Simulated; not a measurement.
# TeMg, r2SCAN: a self-consistent calculation at fixed positions

Program: an electronic-structure code (development build), plane waves with its own PAW datasets. The cell is a known structure type with other elements put in, then strained and with its atoms displaced. It was generated, and needn't be a real material.

## Input

Lengths are in Å, energies in eV and positions fractional. Keys for the starting density, mixing and convergence are left out.

```yaml
crystal:
  lattice:
    - [3.540809, 0.018657, 0.011563]
    - [0.018657, 3.566842, 0.012006]
    - [0.011563, 0.012006, 3.53203]
  atoms:
    - { symbol: Te, position: [0.52085, 0.446788, 0.538675] }
    - { symbol: Mg, position: [0.991535, 0.055081, 0.001023] }
kpoints:
  mp_grid: { grid: [5, 5, 5], shift: [0.5, 0.0, 0.5] }
magnetization:
  spin_polarized: false
scf:
  occupations: { method: cold, width: 0.2099 }
  lower_state_search: "off"
hamiltonian:
  pseudopotentials: { kind: paw }
  xc: r2scan
basis:
  ecutwfc: 500
```

## Result

- Free energy: -8921.7186 eV per cell, -4460.8593 eV per atom (its zero depends on the PAW datasets)
- Energy extrapolated to zero smearing: -8921.7148 eV per cell
- Valence electrons: 26
- k-points at the start of the run: 63
- Spin: not polarised

Electrons near each atom are the smooth valence density's integral over a sphere (radii in Å: Te 1.40, Mg 1.40). The spheres may overlap, only waves up to 11 Å⁻¹ are summed, and the values aren't ionic charges.

| Atom | Electrons |
|---|---|
| Te 1 | 14.31 |
| Mg 2 | 8.89 |

Long-wave Fourier components of the smooth valence density, as the integral over the cell of the density times exp(-iG·r), in electrons:

| h k l | d, Å | Re | Im |
|---|---|---|---|
| 0 1 0 | 3.567 | -3.15 | -6.22 |
| 1 0 0 | 3.541 | -3.18 | 1.84 |
| 0 0 1 | 3.532 | -2.94 | 2.58 |
| 1 1 0 | 2.526 | 14.0 | -0.30 |
| 0 1 1 | 2.518 | 14.0 | -1.54 |
| 1 0 1 | 2.509 | 13.8 | -2.55 |
| 0 1 -1 | 2.501 | 12.7 | 2.09 |
| 1 -1 0 | 2.500 | 13.0 | -0.97 |
| 1 0 -1 | 2.492 | 14.2 | 1.25 |
| 1 1 1 | 2.064 | -0.58 | -1.49 |
| 1 1 -1 | 2.046 | 0.08 | -4.29 |
| 1 -1 -1 | 2.041 | -0.60 | 3.64 |
| 1 -1 1 | 2.040 | 0.75 | 6.19 |
| 0 2 0 | 1.783 | 8.00 | -0.32 |

This state isn't known to be the ground state.
